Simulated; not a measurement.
# Er8Sb8, r2SCAN: a self-consistent calculation at fixed positions

Program: an electronic-structure code (development build), plane waves with its own PAW datasets. The cell is a slab in vacuum. It was generated, and needn't be a real material.

## Input

Lengths are in Å, energies in eV and positions fractional. Keys for the starting density, mixing and convergence are left out.

```yaml
crystal:
  lattice:
    - [4.456469, 0.0, 0.0]
    - [2.121985, 3.726469, 0.0]
    - [0.0, 0.0, 44.15666379]
  atoms:
    - { symbol: Er, position: [0.088607, 0.052102, 0.19249643] }
    - { symbol: Er, position: [0.425428, 0.467685, 0.27405008] }
    - { symbol: Er, position: [0.766042, 0.701858, 0.35981147] }
    - { symbol: Er, position: [0.169421, 0.066121, 0.43801864] }
    - { symbol: Er, position: [0.465222, 0.419817, 0.51869629] }
    - { symbol: Er, position: [0.81459, 0.746366, 0.59874296] }
    - { symbol: Er, position: [0.190201, 0.056168, 0.68239311] }
    - { symbol: Er, position: [0.483925, 0.504135, 0.76513595] }
    - { symbol: Sb, position: [0.696591, 0.74979, 0.23135269] }
    - { symbol: Sb, position: [0.07325, 0.113787, 0.3199217] }
    - { symbol: Sb, position: [0.456827, 0.440906, 0.39826519] }
    - { symbol: Sb, position: [0.802079, 0.78759, 0.47931498] }
    - { symbol: Sb, position: [0.108444, 0.113852, 0.55808404] }
    - { symbol: Sb, position: [0.468961, 0.433746, 0.64395689] }
    - { symbol: Sb, position: [0.829709, 0.826897, 0.72422556] }
    - { symbol: Sb, position: [0.213884, 0.110604, 0.80750357] }
kpoints:
  mp_grid: { grid: [5, 5, 1], shift: [0.5, 0.5, 0.0] }
magnetization:
  spin_polarized: false
scf:
  occupations: { method: fermi_dirac }
hamiltonian:
  pseudopotentials: { kind: paw }
  xc: r2scan
efield:
  axis: 3
  dipole_correction: true
basis:
  ecutwfc: 500
```

## Result

- Free energy: -148780.4254 eV per cell, -9298.7766 eV per atom (its zero depends on the PAW datasets)
- Energy extrapolated to zero smearing: -148778.8868 eV per cell
- Valence electrons: 296
- k-points at the start of the run: 13
- Spin: not polarised

Electrons near each atom are the smooth valence density's integral over a sphere (radii in Å: Er 1.40, Sb 1.40). The spheres may overlap, only waves up to 11 Å⁻¹ are summed, and the values aren't ionic charges.

| Atom | Electrons |
|---|---|
| Er 1 | 19.93 |
| Er 2 | 19.90 |
| Er 3 | 19.99 |
| Er 4 | 19.92 |
| Er 5 | 19.94 |
| Er 6 | 19.88 |
| Er 7 | 19.95 |
| Er 8 | 19.92 |
| Sb 9 | 13.35 |
| Sb 10 | 13.27 |
| Sb 11 | 13.37 |
| Sb 12 | 13.31 |
| Sb 13 | 13.33 |
| Sb 14 | 13.29 |
| Sb 15 | 13.28 |
| Sb 16 | 13.00 |

Long-wave Fourier components of the smooth valence density, as its integral over the cell times exp(-iG·r), in electrons:

| h k l | d, Å | Re | Im |
|---|---|---|---|
| 0 0 1 | 44.157 | -128 | -3.72 |
| 0 0 2 | 22.078 | -56.2 | -2.31 |
| 0 0 3 | 14.719 | 2.51 | -2.14 |
| 0 0 4 | 11.039 | 32.5 | 6.96 |
| 0 0 5 | 8.831 | 23.9 | 4.94 |
| 0 0 6 | 7.359 | -4.27 | -7.89 |
| 0 0 7 | 6.308 | -22.4 | -0.64 |
| 0 0 8 | 5.520 | -12.2 | -3.97 |
| 0 0 9 | 4.906 | 7.40 | 1.38 |
| 0 0 10 | 4.416 | 13.2 | 14.1 |
| 0 0 11 | 4.014 | 6.15 | 5.46 |
| 1 0 0 | 3.873 | -6.64 | -16.8 |
| 1 0 1 | 3.858 | 13.3 | -13.0 |
| 1 0 -1 | 3.858 | -4.31 | 5.54 |

This state isn't known to be the ground state.
